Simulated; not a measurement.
# Mg2Ba2Si2, PBE: a self-consistent calculation at fixed positions

Program: an electronic-structure code (development build), plane waves with its own PAW datasets. The cell is strained, with displaced atoms. It was generated, and needn't be a real material.

## Input

Lengths are in Å, energies in eV and positions fractional. Keys for the starting density, mixing and convergence are left out.

```yaml
crystal:
  lattice:
    - [4.590082, 0.042036, -0.06699]
    - [0.042036, 4.535803, -0.012373]
    - [-0.114362, -0.021123, 7.817905]
  atoms:
    - { symbol: Mg, position: [0.991258, 0.99137, 0.990674] }
    - { symbol: Mg, position: [0.491074, 0.485151, 0.999432] }
    - { symbol: Ba, position: [0.488398, 0.990259, 0.65679] }
    - { symbol: Ba, position: [0.007655, 0.502752, 0.338142] }
    - { symbol: Si, position: [0.492225, 0.987894, 0.212797] }
    - { symbol: Si, position: [0.997429, 0.495455, 0.783477] }
kpoints:
  mp_grid: { grid: [4, 4, 3], shift: [0.0, 0.5, 0.0] }
magnetization:
  spin_polarized: false
scf:
  occupations: { method: fermi_dirac }
  lower_state_search: "off"
hamiltonian:
  pseudopotentials: { kind: paw }
  xc: pbe
basis:
  ecutwfc: 420
```

## Result

- Free energy: -17020.6415 eV per cell, -2836.7736 eV per atom (its zero depends on the PAW datasets)
- Energy extrapolated to zero smearing: -17020.6267 eV per cell
- Valence electrons: 48
- k-points at the start of the run: 24
- Spin: not polarised

Electrons near each atom are the smooth valence density's integral over a sphere (radii in Å: Mg 1.40, Ba 1.40, Si 1.40). The spheres may overlap, only waves up to 11 Å⁻¹ are summed, and the values aren't ionic charges.

| Atom | Electrons |
|---|---|
| Mg 1 | 8.98 |
| Mg 2 | 8.98 |
| Ba 3 | 7.40 |
| Ba 4 | 7.41 |
| Si 5 | 3.18 |
| Si 6 | 3.19 |

Long-wave Fourier components of the smooth valence density, as the integral over the cell of the density times exp(-iG·r), in electrons:

| h k l | d, Å | Re | Im |
|---|---|---|---|
| 0 0 1 | 7.815 | 11.3 | 0.45 |
| 1 0 0 | 4.588 | 0.01 | -0.81 |
| 0 1 0 | 4.535 | 0.01 | 0.26 |
| 1 0 -1 | 4.008 | 0.13 | 4.48 |
| 0 1 -1 | 3.931 | -0.08 | -5.52 |
| 0 1 1 | 3.914 | -0.07 | 4.51 |
| 0 0 2 | 3.908 | 7.60 | 0.75 |
| 1 0 1 | 3.907 | 0.02 | -3.81 |
| 1 1 0 | 3.255 | 3.99 | 1.39 |
| 1 -1 0 | 3.196 | 4.34 | -0.14 |
| 1 1 -1 | 3.031 | 17.0 | 1.44 |
| 1 0 -2 | 3.019 | -0.12 | -7.79 |
| 1 1 1 | 2.979 | 17.7 | 2.42 |
| 1 -1 -1 | 2.976 | 17.3 | -0.77 |

This state isn't known to be the ground state.
